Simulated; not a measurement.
# Pt, HSE06 with spin-orbit coupling: a self-consistent calculation at fixed positions

Program: an electronic-structure code (development build), plane waves with its own PAW datasets. The cell is a known structure type with other elements put in, at an estimated volume. It was generated, and needn't be a real material.

## Input

Lengths are in Å, energies in eV and positions fractional. Keys for the starting density, mixing and convergence are left out.

```yaml
crystal:
  lattice:
    - [0.0, 1.93058, 1.93058]
    - [1.93058, 0.0, 1.93058]
    - [1.93058, 1.93058, 0.0]
  atoms:
    - { symbol: Pt, position: [0.0, 0.0, 0.0] }
kpoints:
  mp_grid: { grid: [5, 5, 5], shift: [0, 0, 0] }
magnetization:
  noncollinear: true
  spin_orbit: true
scf:
  occupations: { method: fermi_dirac, width: 0.0326 }
hamiltonian:
  pseudopotentials: { kind: paw_fr }
  xc: hse06
basis:
  ecutwfc: 420
```

## Result

The hybrid ran on the mesh above. Its free energy and density were then corrected to a 8×8×8 mesh, by adding the change that a PBE run showed between the two meshes.

- Free energy: -12536.8707 eV per cell, -12536.8707 eV per atom (its zero depends on the PAW datasets)
- Valence electrons: 18
- k-points at the start of the run: 10
- Spin: spinor wavefunctions, with every site's spin moment under 0.01 μB

Electrons near each atom are the smooth valence density's integral over a sphere (radii in Å: Pt 1.40). The spheres may overlap, only waves up to 11 Å⁻¹ are summed, and the values aren't ionic charges.

| Atom | Electrons |
|---|---|
| Pt 1 | 17.22 |

Long-wave Fourier components of the smooth valence density, as its integral over the cell times exp(-iG·r), in electrons:

| h k l | d, Å | Re | Im |
|---|---|---|---|
| 0 0 1 | 2.229 | 7.58 | 0.00 |
| 0 1 0 | 2.229 | 7.58 | 0.00 |
| 1 0 0 | 2.229 | 7.58 | 0.00 |
| 1 1 1 | 2.229 | 7.58 | 0.00 |
| 0 1 1 | 1.931 | 5.97 | 0.00 |
| 1 0 1 | 1.931 | 5.97 | 0.00 |
| 1 1 0 | 1.931 | 5.97 | 0.00 |
| 0 1 -1 | 1.365 | 2.48 | 0.00 |
| 1 0 -1 | 1.365 | 2.48 | 0.00 |
| 1 1 2 | 1.365 | 2.48 | 0.00 |
| 1 2 1 | 1.365 | 2.48 | 0.00 |
| 1 -1 0 | 1.365 | 2.48 | 0.00 |
| 2 1 1 | 1.365 | 2.48 | 0.00 |
| 0 1 2 | 1.164 | 1.26 | 0.00 |

This state isn't known to be the ground state.
